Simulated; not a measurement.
# Ca4Si4Mg4, PBE: a self-consistent calculation at fixed positions

Program: an electronic-structure code (development build), plane waves with its own PAW datasets. The cell is strained, with displaced atoms. It was generated, and needn't be a real material.

## Input

Lengths are in Å, energies in eV and positions fractional. Keys for the starting density, mixing and convergence are left out.

```yaml
crystal:
  lattice:
    - [7.431129, 0.009894, 0.011736]
    - [0.005864, 4.35693, -0.01817]
    - [0.013078, -0.034164, 8.271287]
  atoms:
    - { symbol: Ca, position: [0.012837, 0.261968, 0.701546] }
    - { symbol: Ca, position: [0.487927, 0.798266, 0.194146] }
    - { symbol: Ca, position: [0.53571, 0.235644, 0.818014] }
    - { symbol: Ca, position: [0.980418, 0.758125, 0.330842] }
    - { symbol: Si, position: [0.280114, 0.27133, 0.3842] }
    - { symbol: Si, position: [0.255356, 0.743621, 0.890981] }
    - { symbol: Si, position: [0.769401, 0.264636, 0.098556] }
    - { symbol: Si, position: [0.722718, 0.73477, 0.614837] }
    - { symbol: Mg, position: [0.141548, 0.269334, 0.059465] }
    - { symbol: Mg, position: [0.362408, 0.743957, 0.552468] }
    - { symbol: Mg, position: [0.646466, 0.250043, 0.433807] }
    - { symbol: Mg, position: [0.835836, 0.770119, 0.946704] }
kpoints:
  mp_grid: { grid: [3, 4, 2], shift: [0.0, 0.0, 0.0] }
magnetization:
  spin_polarized: false
scf:
  occupations: { method: fermi_dirac, width: 0.0488 }
  lower_state_search: "off"
hamiltonian:
  pseudopotentials: { kind: paw }
  xc: pbe
basis:
  ecutwfc: 420
```

## Result

- Free energy: -17510.4590 eV per cell, -1459.2049 eV per atom (its zero depends on the PAW datasets)
- Energy extrapolated to zero smearing: -17510.4524 eV per cell
- Valence electrons: 96
- k-points at the start of the run: 14
- Spin: not polarised

Electrons near each atom are the smooth valence density's integral over a sphere (radii in Å: Ca 1.40, Si 1.40, Mg 1.40). The spheres may overlap, only waves up to 11 Å⁻¹ are summed, and the values aren't ionic charges.

| Atom | Electrons |
|---|---|
| Ca 1 | 8.45 |
| Ca 2 | 8.51 |
| Ca 3 | 8.51 |
| Ca 4 | 8.44 |
| Si 5 | 3.29 |
| Si 6 | 3.21 |
| Si 7 | 3.33 |
| Si 8 | 3.30 |
| Mg 9 | 9.00 |
| Mg 10 | 9.06 |
| Mg 11 | 9.04 |
| Mg 12 | 9.07 |

Long-wave Fourier components of the smooth valence density, as the integral over the cell of the density times exp(-iG·r), in electrons:

| h k l | d, Å | Re | Im |
|---|---|---|---|
| 0 0 1 | 8.271 | 0.23 | -0.45 |
| 1 0 0 | 7.431 | -1.83 | 2.68 |
| 1 0 1 | 5.537 | 7.26 | 1.64 |
| 1 0 -1 | 5.519 | 9.24 | 0.40 |
| 0 1 0 | 4.357 | 1.50 | -0.29 |
| 0 0 2 | 4.136 | 6.35 | 3.34 |
| 0 1 -1 | 3.868 | -6.83 | -0.63 |
| 0 1 1 | 3.842 | 9.63 | -3.52 |
| 1 1 0 | 3.763 | -2.41 | 0.46 |
| 1 -1 0 | 3.754 | -2.72 | 3.24 |
| 2 0 0 | 3.716 | 9.57 | -1.24 |
| 1 0 2 | 3.619 | -11.7 | -0.36 |
| 1 0 -2 | 3.609 | 11.6 | 0.37 |
| 1 1 -1 | 3.432 | -18.1 | -1.63 |

This state isn't known to be the ground state.
